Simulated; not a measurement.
# Cr4S6, PBE: a self-consistent calculation at fixed positions

Program: an electronic-structure code (development build), plane waves with its own PAW datasets. The cell is strained, with displaced atoms. It was generated, and needn't be a real material.

## Input

Lengths are in Å, energies in eV and positions fractional. Keys for the starting density, mixing and convergence are left out.

```yaml
crystal:
  lattice:
    - [3.138685, -5.197388, 0.185]
    - [-3.024186, 1.598295, 5.421495]
    - [-3.029055, -5.134093, 0.101848]
  atoms:
    - { symbol: Cr, position: [0.975783, 0.488918, 0.518242] }
    - { symbol: Cr, position: [0.994775, 0.981483, 0.990273] }
    - { symbol: Cr, position: [0.665462, 0.012495, 0.693766] }
    - { symbol: Cr, position: [0.307809, 0.982168, 0.357657] }
    - { symbol: S, position: [0.867087, 0.718857, 0.386625] }
    - { symbol: S, position: [0.179784, 0.755555, 0.76133] }
    - { symbol: S, position: [0.523319, 0.786325, 0.079353] }
    - { symbol: S, position: [0.177794, 0.255836, 0.599442] }
    - { symbol: S, position: [0.835506, 0.234473, 0.230146] }
    - { symbol: S, position: [0.561113, 0.298698, 0.859169] }
kpoints:
  mp_grid: { grid: [4, 3, 4], shift: [0.0, 0.5, 0.5] }
magnetization:
  spin_polarized: false
scf:
  occupations: { method: gaussian, width: 0.1032 }
  lower_state_search: "off"
hamiltonian:
  pseudopotentials: { kind: paw }
  xc: pbe
basis:
  ecutwfc: 420
```

## Result

- Free energy: -18925.6358 eV per cell, -1892.5636 eV per atom (its zero depends on the PAW datasets)
- Energy extrapolated to zero smearing: -18925.5861 eV per cell
- Valence electrons: 92
- k-points at the start of the run: 24
- Spin: not polarised

Electrons near each atom are the smooth valence density's integral over a sphere (radii in Å: Cr 1.40, S 1.32). The spheres may overlap, only waves up to 11 Å⁻¹ are summed, and the values aren't ionic charges.

| Atom | Electrons |
|---|---|
| Cr 1 | 13.93 |
| Cr 2 | 13.52 |
| Cr 3 | 13.47 |
| Cr 4 | 13.39 |
| S 5 | 5.48 |
| S 6 | 5.38 |
| S 7 | 5.46 |
| S 8 | 5.36 |
| S 9 | 5.27 |
| S 10 | 5.48 |

Long-wave Fourier components of the smooth valence density, as the integral over the cell of the density times exp(-iG·r), in electrons:

| h k l | d, Å | Re | Im |
|---|---|---|---|
| 0 1 0 | 5.503 | 23.3 | 0.98 |
| 1 -1 0 | 5.004 | -13.9 | -3.65 |
| 1 0 1 | 5.004 | -12.1 | 2.03 |
| 0 0 1 | 4.993 | -10.8 | 4.98 |
| 1 0 0 | 4.593 | 13.5 | 2.70 |
| 0 1 1 | 4.439 | 16.0 | 2.73 |
| 1 -1 1 | 4.270 | 11.6 | 2.58 |
| 1 1 1 | 3.314 | 7.83 | 4.89 |
| 0 1 -1 | 3.235 | 7.58 | 2.03 |
| 1 -2 0 | 3.186 | 5.70 | 0.79 |
| 1 -1 -1 | 3.083 | 29.2 | 6.37 |
| 2 -1 1 | 3.029 | 29.0 | 2.63 |
| 1 0 2 | 2.979 | 30.0 | -3.71 |
| 1 1 0 | 2.876 | -5.22 | -1.54 |

This state isn't known to be the ground state. Spin polarisation was switched off, and a magnetic state may lie much lower.
